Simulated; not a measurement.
# BaFeO3, HSE06: a self-consistent calculation at fixed positions

Program: an electronic-structure code (development build), plane waves with its own PAW datasets. The cell is a known structure type with other elements put in, at an estimated volume. It was generated, and needn't be a real material.

## Input

Lengths are in Å, energies in eV and positions fractional. Keys for the starting density, mixing and convergence are left out.

```yaml
crystal:
  lattice:
    - [-3.92062609, 0.0, 0.0]
    - [0.0, -2.78521606, 2.79160326]
    - [0.0, 2.78521606, 2.79160326]
  atoms:
    - { symbol: Ba, position: [0.0, 0.0, 0.0] }
    - { symbol: Fe, position: [0.5, 0.51, 0.51], spin: 4.0 }
    - { symbol: O, position: [0.0, 0.49, 0.49] }
    - { symbol: O, position: [0.5, 0.984, 0.49] }
    - { symbol: O, position: [0.5, 0.49, 0.984] }
kpoints:
  mp_grid: { grid: [3, 3, 3], shift: [0, 0, 0] }
magnetization:
  spin_polarized: true
scf:
  occupations: { method: fermi_dirac }
hamiltonian:
  pseudopotentials: { kind: paw }
  xc: hse06
basis:
  ecutwfc: 420
```

## Result

The hybrid ran on the mesh above. Its free energy and density were then corrected to a 5×5×5 mesh, by adding the change that a PBE run showed between the two meshes.

- Free energy: -12137.2239 eV per cell, -2427.4448 eV per atom (its zero depends on the PAW datasets)
- Valence electrons: 44
- k-points at the start of the run: 8
- Spin: collinear
- Total spin moment of the cell: about 3.9 μB

Electrons near each atom are the smooth valence density's integral over a sphere (radii in Å: Ba 1.40, Fe 1.40, O 0.95). The spheres may overlap, only waves up to 11 Å⁻¹ are summed, and the values aren't ionic charges. The spin moments are the program's own, from other spheres that don't overlap.

| Atom | Electrons | Spin moment, μB |
|---|---|---|
| Ba 1 | 7.46 | 0.01 |
| Fe 2 | 16.21 | 3.50 |
| O 3 | 5.69 | 0.03 |
| O 4 | 5.70 | 0.05 |
| O 5 | 5.70 | 0.05 |

Long-wave Fourier components of the smooth valence density, as the integral over the cell of the density times exp(-iG·r), in electrons:

| h k l | d, Å | Re | Im |
|---|---|---|---|
| 0 0 1 | 3.943 | -12.5 | 0.68 |
| 0 1 0 | 3.943 | -12.5 | 0.68 |
| 1 0 0 | 3.921 | -12.5 | 0.00 |
| 0 1 1 | 2.792 | 9.30 | -2.23 |
| 0 1 -1 | 2.785 | 9.28 | 0.00 |
| 1 0 1 | 2.780 | 9.26 | -1.12 |
| 1 0 -1 | 2.780 | 9.26 | 1.12 |
| 1 1 0 | 2.780 | 9.26 | -1.12 |
| 1 -1 0 | 2.780 | 9.26 | 1.12 |
| 1 1 1 | 2.274 | 3.05 | 2.80 |
| 1 -1 -1 | 2.274 | 3.05 | -2.80 |
| 1 1 -1 | 2.271 | 3.08 | 0.00 |
| 1 -1 1 | 2.271 | 3.08 | 0.00 |
| 0 0 2 | 1.972 | 17.7 | 0.32 |

This state isn't known to be the ground state. The atoms' spin moments are those before the correction to the finer mesh. A hybrid can settle in a wrong state on a partly filled d or f shell, so these values are doubtful.
